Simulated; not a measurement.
# HgYb, a composed functional: a self-consistent calculation at fixed positions

Program: an electronic-structure code (development build), plane waves with its own PAW datasets. The cell is a known structure type with other elements put in, at an estimated volume. It was generated, and needn't be a real material.

## Input

Lengths are in Å, energies in eV and positions fractional. Keys for the starting density, mixing and convergence are left out.

```yaml
crystal:
  lattice:
    - [3.535386, 0.0, 0.0]
    - [0.0, 3.535386, 0.0]
    - [0.0, 0.0, 3.535386]
  atoms:
    - { symbol: Hg, position: [0.0, 0.0, 0.0] }
    - { symbol: Yb, position: [0.5, 0.5, 0.5] }
kpoints:
  mp_grid: { grid: [3, 3, 3], shift: [0, 0, 0] }
magnetization:
  spin_polarized: false
scf:
  occupations: { method: fermi_dirac }
hamiltonian:
  pseudopotentials: { kind: paw }
  xc:
    exchange: pbe
    correlation: pbe
    exx: [{ coeff: 0.262, omega: 0.733 }, { coeff: 0.068 }]
basis:
  ecutwfc: 420
```

## Result

The hybrid ran on the mesh above. Its free energy and density were then corrected to a 5×5×5 mesh, by adding the change that a PBE run showed between the two meshes.

- Free energy: -27609.6021 eV per cell, -13804.8011 eV per atom (its zero depends on the PAW datasets)
- Valence electrons: 44
- k-points at the start of the run: 4
- Spin: not polarised

Electrons near each atom are the smooth valence density's integral over a sphere (radii in Å: Hg 1.40, Yb 1.40). The spheres may overlap, only waves up to 11 Å⁻¹ are summed, and the values aren't ionic charges.

| Atom | Electrons |
|---|---|
| Hg 1 | 18.80 |
| Yb 2 | 22.25 |

Long-wave Fourier components of the smooth valence density, as its integral over the cell times exp(-iG·r), in electrons:

| h k l | d, Å | Re | Im |
|---|---|---|---|
| 0 0 1 | 3.535 | -3.89 | 0.00 |
| 0 1 0 | 3.535 | -3.89 | 0.00 |
| 1 0 0 | 3.535 | -3.89 | 0.00 |
| 0 1 1 | 2.500 | 25.1 | 0.00 |
| 0 1 -1 | 2.500 | 25.1 | 0.00 |
| 1 0 1 | 2.500 | 25.1 | 0.00 |
| 1 0 -1 | 2.500 | 25.1 | 0.00 |
| 1 1 0 | 2.500 | 25.1 | 0.00 |
| 1 -1 0 | 2.500 | 25.1 | 0.00 |
| 1 1 1 | 2.041 | -4.37 | 0.00 |
| 1 1 -1 | 2.041 | -4.37 | 0.00 |
| 1 -1 1 | 2.041 | -4.37 | 0.00 |
| 1 -1 -1 | 2.041 | -4.37 | 0.00 |
| 0 0 2 | 1.768 | 16.5 | 0.00 |

This state isn't known to be the ground state.
